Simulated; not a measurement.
# Ir2Cd4Na6O11, PBE: a self-consistent calculation at fixed positions

Program: an electronic-structure code (development build), plane waves with its own PAW datasets. The cell is a crystal's, with a point defect. It was generated, and needn't be a real material.

## Input

Lengths are in Å, energies in eV and positions fractional. Keys for the starting density, mixing and convergence are left out.

```yaml
crystal:
  lattice:
    - [6.685909, 4.981606, 5.412786]
    - [2.879229, -4.951928, -0.015481]
    - [2.000695, -0.001362, -5.43649]
  atoms:
    - { symbol: Ir, position: [0.008217, 0.014566, 0.99103] }
    - { symbol: Ir, position: [0.49797, 0.508766, 0.48192] }
    - { symbol: Cd, position: [0.336465, 0.996629, 0.320823] }
    - { symbol: Cd, position: [0.82145, 0.541759, 0.834532] }
    - { symbol: Cd, position: [0.148132, 0.495416, 0.137844] }
    - { symbol: Cd, position: [0.670018, 0.982531, 0.6608] }
    - { symbol: Na, position: [0.255113, 0.231262, 0.766705] }
    - { symbol: Na, position: [0.749817, 0.746981, 0.26549] }
    - { symbol: Na, position: [0.423737, 0.713884, 0.937329] }
    - { symbol: Na, position: [0.923675, 0.25613, 0.420735] }
    - { symbol: Na, position: [0.07903, 0.770939, 0.577322] }
    - { symbol: Na, position: [0.57011, 0.22274, 0.113718] }
    - { symbol: O, position: [0.317496, 0.623387, 0.557697] }
    - { symbol: O, position: [0.815115, 0.095194, 0.024789] }
    - { symbol: O, position: [0.041418, 0.347474, 0.813252] }
    - { symbol: O, position: [0.54627, 0.797103, 0.341961] }
    - { symbol: O, position: [0.689415, 0.371764, 0.470887] }
    - { symbol: O, position: [0.474091, 0.193034, 0.709949] }
    - { symbol: O, position: [0.973841, 0.688077, 0.16491] }
    - { symbol: O, position: [0.386688, 0.406402, 0.183683] }
    - { symbol: O, position: [0.897531, 0.842396, 0.671749] }
    - { symbol: O, position: [0.080995, 0.106514, 0.32236] }
    - { symbol: O, position: [0.600325, 0.60178, 0.814184] }
kpoints:
  mp_grid: { grid: [2, 3, 4], shift: [0.5, 0.5, 0.5] }
magnetization:
  spin_polarized: false
scf:
  occupations: { method: fermi_dirac, width: 0.0107 }
  lower_state_search: "off"
hamiltonian:
  pseudopotentials: { kind: paw }
  xc: pbe
basis:
  ecutwfc: 420
```

## Result

- Free energy: -72043.4028 eV per cell, -3132.3219 eV per atom (its zero depends on the PAW datasets)
- Energy extrapolated to zero smearing: -72043.3985 eV per cell
- Valence electrons: 234
- k-points at the start of the run: 12
- Spin: not polarised

Electrons near each atom are the smooth valence density's integral over a sphere (radii in Å: Ir 1.40, Cd 1.40, Na 1.40, O 0.95). The spheres may overlap, only waves up to 11 Å⁻¹ are summed, and the values aren't ionic charges.

| Atom | Electrons |
|---|---|
| Ir 1 | 16.04 |
| Ir 2 | 16.56 |
| Cd 3 | 18.61 |
| Cd 4 | 18.90 |
| Cd 5 | 18.75 |
| Cd 6 | 18.72 |
| Na 7 | 8.36 |
| Na 8 | 8.44 |
| Na 9 | 8.56 |
| Na 10 | 8.47 |
| Na 11 | 8.52 |
| Na 12 | 8.42 |
| O 13 | 5.53 |
| O 14 | 5.53 |
| O 15 | 5.62 |
| O 16 | 5.78 |
| O 17 | 5.57 |
| O 18 | 5.56 |
| O 19 | 5.64 |
| O 20 | 5.66 |
| O 21 | 5.64 |
| O 22 | 5.62 |
| O 23 | 5.63 |

Long-wave Fourier components of the smooth valence density, as its integral over the cell times exp(-iG·r), in electrons:

| h k l | d, Å | Re | Im |
|---|---|---|---|
| 1 0 0 | 9.534 | -1.41 | 6.85 |
| 0 1 0 | 5.631 | -5.13 | 4.53 |
| 0 0 1 | 5.495 | -2.47 | -1.05 |
| 1 0 -1 | 5.430 | 61.6 | -3.61 |
| 1 -1 0 | 4.959 | 13.3 | 4.47 |
| 2 0 0 | 4.767 | 12.3 | 0.29 |
| 1 1 0 | 4.745 | -6.34 | 1.88 |
| 1 -1 -1 | 4.324 | 0.91 | -2.67 |
| 1 0 1 | 4.290 | -1.90 | -0.81 |
| 0 1 1 | 4.282 | -11.0 | -8.27 |
| 2 0 -1 | 4.199 | 2.81 | 8.85 |
| 2 -1 0 | 3.732 | 4.49 | 3.27 |
| 2 -1 -1 | 3.666 | 0.62 | -0.73 |
| 0 1 -1 | 3.657 | -6.36 | -2.27 |

This state isn't known to be the ground state.
